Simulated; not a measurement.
# Ru6N2Bi2, PBE: a self-consistent calculation at fixed positions

Program: an electronic-structure code (development build), plane waves with its own PAW datasets. The cell is a slab in vacuum. It was generated, and needn't be a real material.

## Input

Lengths are in Å, energies in eV and positions fractional. Keys for the starting density, mixing and convergence are left out.

```yaml
crystal:
  lattice:
    - [6.153601, 0.0, 0.0]
    - [3.167591, -5.174961, 0.0]
    - [0.0, 0.0, 15.631109]
  atoms:
    - { symbol: Ru, position: [0.267578, 0.235854, 0.134701] }
    - { symbol: Ru, position: [0.881971, 0.929047, 0.264338] }
    - { symbol: Ru, position: [0.232961, 0.712945, 0.125483] }
    - { symbol: Ru, position: [0.908959, 0.408469, 0.279461] }
    - { symbol: Ru, position: [0.770789, 0.23756, 0.123031] }
    - { symbol: Ru, position: [0.356289, 0.927109, 0.281797] }
    - { symbol: "N", position: [0.44092, 0.407236, 0.042952] }
    - { symbol: "N", position: [0.109567, 0.09605, 0.195294] }
    - { symbol: Bi, position: [0.817467, 0.738596, 0.103115] }
    - { symbol: Bi, position: [0.445938, 0.40133, 0.273804] }
kpoints:
  mp_grid: { grid: [4, 4, 1], shift: [0.5, 0.0, 0.0] }
magnetization:
  spin_polarized: false
scf:
  occupations: { method: fermi_dirac }
  lower_state_search: "off"
hamiltonian:
  pseudopotentials: { kind: paw }
  xc: pbe
basis:
  ecutwfc: 420
```

## Result

- Free energy: -60822.0100 eV per cell, -6082.2010 eV per atom (its zero depends on the PAW datasets)
- Energy extrapolated to zero smearing: -60821.7680 eV per cell
- Valence electrons: 136
- k-points at the start of the run: 8
- Spin: not polarised

Electrons near each atom are the smooth valence density's integral over a sphere (radii in Å: Ru 1.40, N 1.02, Bi 1.40). The spheres may overlap, only waves up to 11 Å⁻¹ are summed, and the values aren't ionic charges.

| Atom | Electrons |
|---|---|
| Ru 1 | 15.29 |
| Ru 2 | 14.90 |
| Ru 3 | 15.17 |
| Ru 4 | 14.88 |
| Ru 5 | 15.03 |
| Ru 6 | 15.10 |
| N 7 | 4.55 |
| N 8 | 5.15 |
| Bi 9 | 12.89 |
| Bi 10 | 12.89 |

Long-wave Fourier components of the smooth valence density, as its integral over the cell times exp(-iG·r), in electrons:

| h k l | d, Å | Re | Im |
|---|---|---|---|
| 0 0 1 | 15.631 | 41.1 | -109 |
| 0 0 2 | 7.816 | -52.0 | -44.6 |
| 1 1 0 | 5.330 | 8.82 | 4.47 |
| 1 0 0 | 5.248 | 7.48 | -5.09 |
| 0 0 3 | 5.210 | -11.4 | 7.53 |
| 0 1 0 | 5.175 | 1.42 | -9.19 |
| 1 1 1 | 5.045 | 3.24 | 3.52 |
| 1 1 -1 | 5.045 | 4.24 | 17.1 |
| 1 0 1 | 4.976 | -2.10 | -9.92 |
| 1 0 -1 | 4.976 | 7.07 | 5.70 |
| 0 1 1 | 4.913 | -11.7 | -6.85 |
| 0 1 -1 | 4.913 | 4.47 | 2.18 |
| 1 1 2 | 4.403 | 7.73 | 4.73 |
| 1 1 -2 | 4.403 | -13.8 | 13.0 |

This state isn't known to be the ground state.
